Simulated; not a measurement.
# ZnCo3N, PBE +U: a self-consistent calculation at fixed positions

Program: an electronic-structure code (development build), plane waves with its own PAW datasets. The cell is a known structure type with other elements put in, at an estimated volume. It was generated, and needn't be a real material.

## Input

Lengths are in Å, energies in eV and positions fractional. Keys for the starting density, mixing and convergence are left out.

```yaml
crystal:
  lattice:
    - [3.640626, 0.0, 0.0]
    - [0.0, 3.640626, 0.0]
    - [0.0, 0.0, 3.640626]
  atoms:
    - { symbol: Zn, position: [0.0, 0.0, 0.0] }
    - { symbol: Co, position: [0.0, 0.5, 0.5], spin: 3.0 }
    - { symbol: Co, position: [0.5, 0.0, 0.5], spin: 3.0 }
    - { symbol: Co, position: [0.5, 0.5, 0.0], spin: 3.0 }
    - { symbol: "N", position: [0.5, 0.5, 0.5] }
kpoints:
  mp_grid: { grid: [5, 5, 5], shift: [0.5, 0.5, 0.5] }
magnetization:
  spin_polarized: true
scf:
  occupations: { method: fermi_dirac }
hamiltonian:
  pseudopotentials: { kind: paw }
  xc: pbe
  hubbard:
    projectors: all-electron-ortho-atomic
    sites: [{ species: Co, l: d, u_eff: 5.75 }]
    double_counting: amf
basis:
  ecutwfc: 420
```

## Result

- Free energy: -19084.7092 eV per cell, -3816.9418 eV per atom (its zero depends on the PAW datasets)
- Energy extrapolated to zero smearing: -19084.7046 eV per cell
- Valence electrons: 68
- k-points at the start of the run: 63 (the crystal's symmetry wasn't imposed)
- Spin: collinear
- Total spin moment of the cell: about 0.1 μB

Electrons near each atom are the smooth valence density's integral over a sphere (radii in Å: Zn 1.40, Co 1.39, N 1.02). The spheres may overlap, only waves up to 11 Å⁻¹ are summed, and the values aren't ionic charges. The spin moments are the program's own, from other spheres that don't overlap.

| Atom | Electrons | Spin moment, μB |
|---|---|---|
| Zn 1 | 11.79 | -0.01 |
| Co 2 | 17.77 | -0.10 |
| Co 3 | 17.82 | 0.29 |
| Co 4 | 17.77 | -0.09 |
| N 5 | 5.53 | -0.01 |

Long-wave Fourier components of the smooth valence density, as its integral over the cell times exp(-iG·r), in electrons:

| h k l | d, Å | Re | Im |
|---|---|---|---|
| 0 0 1 | 3.641 | -8.15 | 0.00 |
| 0 1 0 | 3.641 | -8.11 | 0.00 |
| 1 0 0 | 3.641 | -8.15 | 0.00 |
| 0 1 1 | 2.574 | -0.96 | 0.00 |
| 0 1 -1 | 2.574 | -1.07 | 0.00 |
| 1 0 1 | 2.574 | -0.92 | 0.00 |
| 1 0 -1 | 2.574 | -1.00 | 0.00 |
| 1 1 0 | 2.574 | -1.07 | 0.00 |
| 1 -1 0 | 2.574 | -0.96 | 0.00 |
| 1 1 1 | 2.102 | 34.1 | 0.00 |
| 1 1 -1 | 2.102 | 34.3 | 0.00 |
| 1 -1 1 | 2.102 | 34.1 | 0.00 |
| 1 -1 -1 | 2.102 | 34.1 | 0.00 |
| 0 0 2 | 1.820 | 34.0 | 0.00 |

This state isn't known to be the ground state.
